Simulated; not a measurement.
# PrTl3, PBE: a self-consistent calculation at fixed positions

Program: an electronic-structure code (development build), plane waves with its own PAW datasets. The cell is a known structure type with other elements put in, at an estimated volume. It was generated, and needn't be a real material.

## Input

Lengths are in Å, energies in eV and positions fractional. Keys for the starting density, mixing and convergence are left out.

```yaml
crystal:
  lattice:
    - [4.825761, 0.0, 0.0]
    - [0.0, 4.825761, 0.0]
    - [0.0, 0.0, 4.825761]
  atoms:
    - { symbol: Pr, position: [0.0, 0.0, 0.0] }
    - { symbol: Tl, position: [0.0, 0.5, 0.5] }
    - { symbol: Tl, position: [0.5, 0.0, 0.5] }
    - { symbol: Tl, position: [0.5, 0.5, 0.0] }
kpoints:
  mp_grid: { grid: [4, 4, 4], shift: [0.0, 0.0, 0.0] }
magnetization:
  spin_polarized: false
scf:
  occupations: { method: methfessel_paxton, width: 0.0447 }
  lower_state_search: "off"
hamiltonian:
  pseudopotentials: { kind: paw }
  xc: pbe
basis:
  ecutwfc: 420
```

## Result

- Free energy: -41267.3375 eV per cell, -10316.8344 eV per atom (its zero depends on the PAW datasets)
- Energy extrapolated to zero smearing: -41267.3362 eV per cell
- Valence electrons: 52
- k-points at the start of the run: 10
- Spin: not polarised

Electrons near each atom are the smooth valence density's integral over a sphere (radii in Å: Pr 1.40, Tl 1.40). The spheres may overlap, only waves up to 11 Å⁻¹ are summed, and the values aren't ionic charges.

| Atom | Electrons |
|---|---|
| Pr 1 | 10.39 |
| Tl 2 | 11.31 |
| Tl 3 | 11.31 |
| Tl 4 | 11.31 |

Long-wave Fourier components of the smooth valence density, as its integral over the cell times exp(-iG·r), in electrons:

| h k l | d, Å | Re | Im |
|---|---|---|---|
| 0 0 1 | 4.826 | -0.92 | 0.00 |
| 0 1 0 | 4.826 | -0.92 | 0.00 |
| 1 0 0 | 4.826 | -0.92 | 0.00 |
| 0 1 1 | 3.412 | -1.35 | 0.00 |
| 0 1 -1 | 3.412 | -1.35 | 0.00 |
| 1 0 1 | 3.412 | -1.35 | 0.00 |
| 1 0 -1 | 3.412 | -1.35 | 0.00 |
| 1 1 0 | 3.412 | -1.35 | 0.00 |
| 1 -1 0 | 3.412 | -1.35 | 0.00 |
| 1 1 1 | 2.786 | 23.9 | 0.00 |
| 1 1 -1 | 2.786 | 23.9 | 0.00 |
| 1 -1 1 | 2.786 | 23.9 | 0.00 |
| 1 -1 -1 | 2.786 | 23.9 | 0.00 |
| 0 0 2 | 2.413 | 19.5 | 0.00 |

This state isn't known to be the ground state.
